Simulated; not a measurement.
# TeO2Ho2, PBE +U: a self-consistent calculation at fixed positions

Program: an electronic-structure code (development build), plane waves with its own PAW datasets. The cell is a known structure type with other elements put in, at an estimated volume. It was generated, and needn't be a real material.

## Input

Lengths are in Å, energies in eV and positions fractional. Keys for the starting density, mixing and convergence are left out.

```yaml
crystal:
  lattice:
    - [0.0, 3.91744288, 0.0]
    - [3.91744288, 0.0, 0.0]
    - [1.95872195, 1.95872195, -6.19208376]
  atoms:
    - { symbol: Te, position: [0.0, 0.0, 0.0] }
    - { symbol: O, position: [0.25, 0.75, 0.5] }
    - { symbol: O, position: [0.75, 0.25, 0.5] }
    - { symbol: Ho, position: [0.33839, 0.33839, 0.32322], spin: 4.0 }
    - { symbol: Ho, position: [0.66161, 0.66161, 0.67678], spin: -4.0 }
kpoints:
  mp_grid: { grid: [5, 5, 3], shift: [0.0, 0.0, 0.0] }
magnetization:
  spin_polarized: true
scf:
  occupations: { method: fermi_dirac }
hamiltonian:
  pseudopotentials: { kind: paw }
  xc: pbe
  hubbard:
    projectors: all-electron-ortho-atomic
    sites:
      - { species: Ho, l: f, u_eff: 5.86 }
      - { species: O, l: p, u_eff: 0.0 }
    v: [{ species: [Ho, O], l: [f, p], v: 0.68, r_cut: 2.693 }]
basis:
  ecutwfc: 420
```

## Result

- Free energy: -30761.6004 eV per cell, -6152.3201 eV per atom (its zero depends on the PAW datasets)
- Energy extrapolated to zero smearing: -30761.6000 eV per cell
- Valence electrons: 70
- k-points at the start of the run: 38 (the crystal's symmetry wasn't imposed)
- Spin: collinear
- Total spin moment of the cell: about 0.0 μB

Electrons near each atom are the smooth valence density's integral over a sphere (radii in Å: Te 1.40, O 0.95, Ho 1.40). The spheres may overlap, only waves up to 11 Å⁻¹ are summed, and the values aren't ionic charges. The spin moments are the program's own, from other spheres that don't overlap.

| Atom | Electrons | Spin moment, μB |
|---|---|---|
| Te 1 | 14.21 | 0.00 |
| O 2 | 5.76 | 0.00 |
| O 3 | 5.76 | 0.00 |
| Ho 4 | 18.88 | 3.93 |
| Ho 5 | 18.88 | -3.93 |

Long-wave Fourier components of the smooth valence density, as its integral over the cell times exp(-iG·r), in electrons:

| h k l | d, Å | Re | Im |
|---|---|---|---|
| 0 0 1 | 6.192 | -13.8 | 0.00 |
| 0 1 1 | 3.735 | -4.86 | 0.00 |
| 1 0 1 | 3.735 | -4.86 | 0.00 |
| 0 1 0 | 3.735 | -4.86 | 0.00 |
| 1 0 0 | 3.735 | -4.86 | 0.00 |
| 0 0 2 | 3.096 | 2.41 | 0.00 |
| 0 1 2 | 2.842 | 34.7 | 0.00 |
| 1 0 2 | 2.842 | 34.7 | 0.00 |
| 0 1 -1 | 2.842 | 34.7 | 0.00 |
| 1 0 -1 | 2.842 | 34.7 | 0.00 |
| 1 -1 0 | 2.770 | 25.4 | 0.00 |
| 1 1 1 | 2.770 | 25.4 | 0.00 |
| 1 1 2 | 2.529 | 5.46 | 0.00 |
| 1 -1 1 | 2.529 | 5.46 | 0.00 |

This state isn't known to be the ground state. An open f shell has many self-consistent states, and a run often ends in a higher one.
